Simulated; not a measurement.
# Ge2Ru2Y, a composed functional: a self-consistent calculation at fixed positions

Program: an electronic-structure code (development build), plane waves with its own PAW datasets. The cell is disordered. It was generated, and needn't be a real material.

## Input

Lengths are in Å, energies in eV and positions fractional. Keys for the starting density, mixing and convergence are left out.

```yaml
crystal:
  lattice:
    - [4.076608, 0.188475, 0.190658]
    - [0.881212, 5.381148, 0.861721]
    - [0.818506, -0.667133, 4.363452]
  atoms:
    - { symbol: Ge, position: [0.511626, 0.670009, 0.822279] }
    - { symbol: Ge, position: [0.632954, 0.239292, 0.57626] }
    - { symbol: Ru, position: [0.847068, 0.94932, 0.987012] }
    - { symbol: Ru, position: [0.152491, 0.784347, 0.433549] }
    - { symbol: "Y", position: [0.205956, 0.309474, 0.153755] }
kpoints:
  mp_grid: { grid: [5, 4, 4], shift: [0.0, 0.0, 0.0] }
magnetization:
  spin_polarized: false
scf:
  occupations: { method: fermi_dirac }
  lower_state_search: "off"
hamiltonian:
  pseudopotentials: { kind: paw }
  xc:
    exchange: { pbe: { weight: 1.0, kappa: 0.491, mu: 0.1951 } }
    correlation: pbe
basis:
  ecutwfc: 420
```

## Result

- Free energy: -24091.0968 eV per cell, -4818.2194 eV per atom (its zero depends on the PAW datasets)
- Energy extrapolated to zero smearing: -24091.0083 eV per cell
- Valence electrons: 71
- k-points at the start of the run: 42
- Spin: not polarised

Electrons near each atom are the smooth valence density's integral over a sphere (radii in Å: Ge 1.40, Ru 1.40, Y 1.40). The spheres may overlap, only waves up to 11 Å⁻¹ are summed, and the values aren't ionic charges.

| Atom | Electrons |
|---|---|
| Ge 1 | 13.08 |
| Ge 2 | 13.04 |
| Ru 3 | 15.15 |
| Ru 4 | 15.02 |
| Y 5 | 9.07 |

Long-wave Fourier components of the smooth valence density, as its integral over the cell times exp(-iG·r), in electrons:

| h k l | d, Å | Re | Im |
|---|---|---|---|
| 0 1 0 | 5.395 | 7.65 | 8.14 |
| 0 0 1 | 4.379 | 0.09 | 5.45 |
| 1 0 0 | 3.897 | -3.09 | 2.41 |
| 1 1 0 | 3.528 | 18.8 | 13.4 |
| 0 1 -1 | 3.419 | 8.05 | 6.09 |
| 0 1 1 | 3.381 | 0.02 | 1.30 |
| 1 0 1 | 3.289 | -9.97 | -8.64 |
| 1 1 1 | 3.044 | -6.77 | 3.84 |
| 1 -1 0 | 2.886 | 2.90 | 3.79 |
| 0 2 0 | 2.698 | -18.1 | 2.97 |
| 1 0 -1 | 2.639 | 12.9 | 18.6 |
| 1 -1 1 | 2.619 | 17.3 | 21.4 |
| 1 1 -1 | 2.523 | -15.7 | -10.5 |
| 1 2 0 | 2.473 | 11.8 | 20.4 |

This state isn't known to be the ground state.
